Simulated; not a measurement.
# Pb2Rh2, r2SCAN: a self-consistent calculation at fixed positions

Program: an electronic-structure code (development build), plane waves with its own PAW datasets. The cell is a known structure type with other elements put in, at an estimated volume. It was generated, and needn't be a real material.

## Input

Lengths are in Å, energies in eV and positions fractional. Keys for the starting density, mixing and convergence are left out.

```yaml
crystal:
  lattice:
    - [4.193864, 0.0, 0.0]
    - [0.0, 4.193864, 0.0]
    - [0.0, 0.0, 5.299312]
  atoms:
    - { symbol: Pb, position: [0.0, 0.5, 0.2351] }
    - { symbol: Pb, position: [0.5, 0.0, 0.7649] }
    - { symbol: Rh, position: [0.0, 0.0, 0.0] }
    - { symbol: Rh, position: [0.5, 0.5, 0.0] }
kpoints:
  mp_grid: { grid: [4, 4, 4], shift: [0.0, 0.0, 0.5] }
magnetization:
  spin_polarized: false
scf:
  occupations: { method: gaussian, width: 0.0317 }
  lower_state_search: "off"
hamiltonian:
  pseudopotentials: { kind: paw }
  xc: r2scan
basis:
  ecutwfc: 500
```

## Result

- Free energy: -36669.1498 eV per cell, -9167.2874 eV per atom (its zero depends on the PAW datasets)
- Energy extrapolated to zero smearing: -36669.1467 eV per cell
- Valence electrons: 62
- k-points at the start of the run: 12
- Spin: not polarised

Electrons near each atom are the smooth valence density's integral over a sphere (radii in Å: Pb 1.40, Rh 1.40). The spheres may overlap, only waves up to 11 Å⁻¹ are summed, and the values aren't ionic charges.

| Atom | Electrons |
|---|---|
| Pb 1 | 12.52 |
| Pb 2 | 12.52 |
| Rh 3 | 16.77 |
| Rh 4 | 16.77 |

Long-wave Fourier components of the smooth valence density, as its integral over the cell times exp(-iG·r), in electrons:

| h k l | d, Å | Re | Im |
|---|---|---|---|
| 0 0 1 | 5.299 | 31.2 | 0.00 |
| 0 1 1 | 3.289 | 0.00 | 16.2 |
| 0 1 -1 | 3.289 | 0.00 | -16.2 |
| 1 0 1 | 3.289 | 0.00 | -16.2 |
| 1 0 -1 | 3.289 | 0.00 | 16.2 |
| 1 1 0 | 2.966 | 6.62 | 0.00 |
| 1 -1 0 | 2.966 | 6.62 | 0.00 |
| 0 0 2 | 2.650 | 6.19 | 0.00 |
| 1 1 1 | 2.588 | 17.5 | 0.00 |
| 1 1 -1 | 2.588 | 17.5 | 0.00 |
| 1 -1 1 | 2.588 | 17.5 | 0.00 |
| 1 -1 -1 | 2.588 | 17.5 | 0.00 |
| 0 1 2 | 2.240 | 0.00 | 1.98 |
| 0 1 -2 | 2.240 | 0.00 | -1.98 |

This state isn't known to be the ground state.
